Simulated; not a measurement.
# Ba2Br2F2, PBEsol with spin-orbit coupling: a self-consistent calculation at fixed positions

Program: an electronic-structure code (development build), plane waves with its own PAW datasets. The cell matches entry 9011174 of the Crystallography Open Database, at 0.996 times its volume per atom.

## Input

Lengths are in Å, energies in eV and positions fractional. Keys for the starting density, mixing and convergence are left out.

```yaml
crystal:
  lattice:
    - [4.50129754, 0.0, 0.0]
    - [0.0, 4.50129754, 0.0]
    - [0.0, 0.0, 7.42993678]
  atoms:
    - { symbol: Ba, position: [0.25, 0.25, 0.1911] }
    - { symbol: Ba, position: [0.75, 0.75, 0.8089] }
    - { symbol: Br, position: [0.25, 0.25, 0.6497] }
    - { symbol: Br, position: [0.75, 0.75, 0.3503] }
    - { symbol: F, position: [0.75, 0.25, 0.0] }
    - { symbol: F, position: [0.25, 0.75, 0.0] }
kpoints:
  mp_grid: { grid: [4, 4, 3], shift: [0.5, 0.5, 0.5] }
magnetization:
  noncollinear: true
  spin_orbit: true
scf:
  occupations: { method: fermi_dirac, width: 0.0495 }
hamiltonian:
  pseudopotentials: { kind: paw_fr }
  xc: pbesol
basis:
  ecutwfc: 420
```

## Result

- Free energy: -18822.3376 eV per cell, -3137.0563 eV per atom (its zero depends on the PAW datasets)
- Energy extrapolated to zero smearing: -18822.3376 eV per cell
- Valence electrons: 48
- k-points at the start of the run: 6
- Spin: spinor wavefunctions, with every site's spin moment under 0.01 μB

Electrons near each atom are the smooth valence density's integral over a sphere (radii in Å: Ba 1.40, Br 1.40, F 0.96). The spheres may overlap, only waves up to 11 Å⁻¹ are summed, and the values aren't ionic charges.

| Atom | Electrons |
|---|---|
| Ba 1 | 7.34 |
| Ba 2 | 7.34 |
| Br 3 | 6.10 |
| Br 4 | 6.10 |
| F 5 | 6.69 |
| F 6 | 6.69 |

Long-wave Fourier components of the smooth valence density, as its integral over the cell times exp(-iG·r), in electrons:

| h k l | d, Å | Re | Im |
|---|---|---|---|
| 0 0 1 | 7.430 | 12.2 | 0.00 |
| 0 1 1 | 3.850 | -2.52 | 0.00 |
| 0 1 -1 | 3.850 | 2.52 | 0.00 |
| 1 0 1 | 3.850 | -2.52 | 0.00 |
| 1 0 -1 | 3.850 | 2.52 | 0.00 |
| 0 0 2 | 3.715 | 2.65 | 0.00 |
| 1 1 0 | 3.183 | -2.65 | 0.00 |
| 1 -1 0 | 3.183 | 2.65 | 0.00 |
| 1 1 1 | 2.926 | 11.8 | 0.00 |
| 1 1 -1 | 2.926 | 11.8 | 0.00 |
| 1 -1 1 | 2.926 | -11.8 | 0.00 |
| 1 -1 -1 | 2.926 | -11.8 | 0.00 |
| 0 1 2 | 2.865 | -9.26 | 0.00 |
| 0 1 -2 | 2.865 | 9.26 | 0.00 |

This state isn't known to be the ground state.
